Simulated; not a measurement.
# Si4Ir4Y4, a composed functional: a self-consistent calculation at fixed positions

Program: an electronic-structure code (development build), plane waves with its own PAW datasets. The cell is a known structure type with other elements put in, at an estimated volume. It was generated, and needn't be a real material.

## Input

Lengths are in Å, energies in eV and positions fractional. Keys for the starting density, mixing and convergence are left out.

```yaml
crystal:
  lattice:
    - [6.757441, 0.0, 0.0]
    - [0.0, 4.166871, 0.0]
    - [0.0, 0.0, 7.429063]
  atoms:
    - { symbol: Si, position: [0.2804, 0.25, 0.3985] }
    - { symbol: Si, position: [0.2196, 0.75, 0.8985] }
    - { symbol: Si, position: [0.7804, 0.25, 0.1015] }
    - { symbol: Si, position: [0.7196, 0.75, 0.6015] }
    - { symbol: Ir, position: [0.1567, 0.25, 0.0656] }
    - { symbol: Ir, position: [0.3433, 0.75, 0.5656] }
    - { symbol: Ir, position: [0.6567, 0.25, 0.4344] }
    - { symbol: Ir, position: [0.8433, 0.75, 0.9344] }
    - { symbol: "Y", position: [0.0046, 0.25, 0.685] }
    - { symbol: "Y", position: [0.4954, 0.75, 0.185] }
    - { symbol: "Y", position: [0.5046, 0.25, 0.815] }
    - { symbol: "Y", position: [0.9954, 0.75, 0.315] }
kpoints:
  mp_grid: { grid: [3, 4, 3], shift: [0.0, 0.0, 0.5] }
magnetization:
  spin_polarized: false
scf:
  occupations: { method: fermi_dirac, width: 0.1268 }
  lower_state_search: "off"
hamiltonian:
  pseudopotentials: { kind: paw }
  xc: { exchange: { rpw86: 0.3, rpbe: 0.7 }, correlation: pbe }
basis:
  ecutwfc: 420
```

## Result

- Free energy: -65908.8099 eV per cell, -5492.4008 eV per atom (its zero depends on the PAW datasets)
- Energy extrapolated to zero smearing: -65908.6588 eV per cell
- Valence electrons: 128
- k-points at the start of the run: 12
- Spin: not polarised

Electrons near each atom are the smooth valence density's integral over a sphere (radii in Å: Si 1.40, Ir 1.40, Y 1.40). The spheres may overlap, only waves up to 11 Å⁻¹ are summed, and the values aren't ionic charges.

| Atom | Electrons |
|---|---|
| Si 1 | 3.77 |
| Si 2 | 3.77 |
| Si 3 | 3.77 |
| Si 4 | 3.77 |
| Ir 5 | 16.12 |
| Ir 6 | 16.12 |
| Ir 7 | 16.12 |
| Ir 8 | 16.12 |
| Y 9 | 9.07 |
| Y 10 | 9.07 |
| Y 11 | 9.07 |
| Y 12 | 9.07 |

Long-wave Fourier components of the smooth valence density, as its integral over the cell times exp(-iG·r), in electrons:

| h k l | d, Å | Re | Im |
|---|---|---|---|
| 1 0 1 | 4.999 | 16.8 | 0.00 |
| 1 0 -1 | 4.999 | 16.8 | 0.00 |
| 0 0 2 | 3.715 | 16.3 | 0.00 |
| 0 1 1 | 3.634 | 0.76 | 0.00 |
| 0 1 -1 | 3.634 | -0.76 | 0.00 |
| 2 0 0 | 3.379 | 1.12 | 0.00 |
| 1 0 2 | 3.255 | -21.7 | 0.00 |
| 1 0 -2 | 3.255 | 21.7 | 0.00 |
| 1 1 1 | 3.201 | -28.1 | 0.00 |
| 1 1 -1 | 3.201 | -28.1 | 0.00 |
| 1 -1 1 | 3.201 | 28.1 | 0.00 |
| 1 -1 -1 | 3.201 | 28.1 | 0.00 |
| 2 0 1 | 3.076 | -12.9 | 0.00 |
| 2 0 -1 | 3.076 | 12.9 | 0.00 |

This state isn't known to be the ground state.
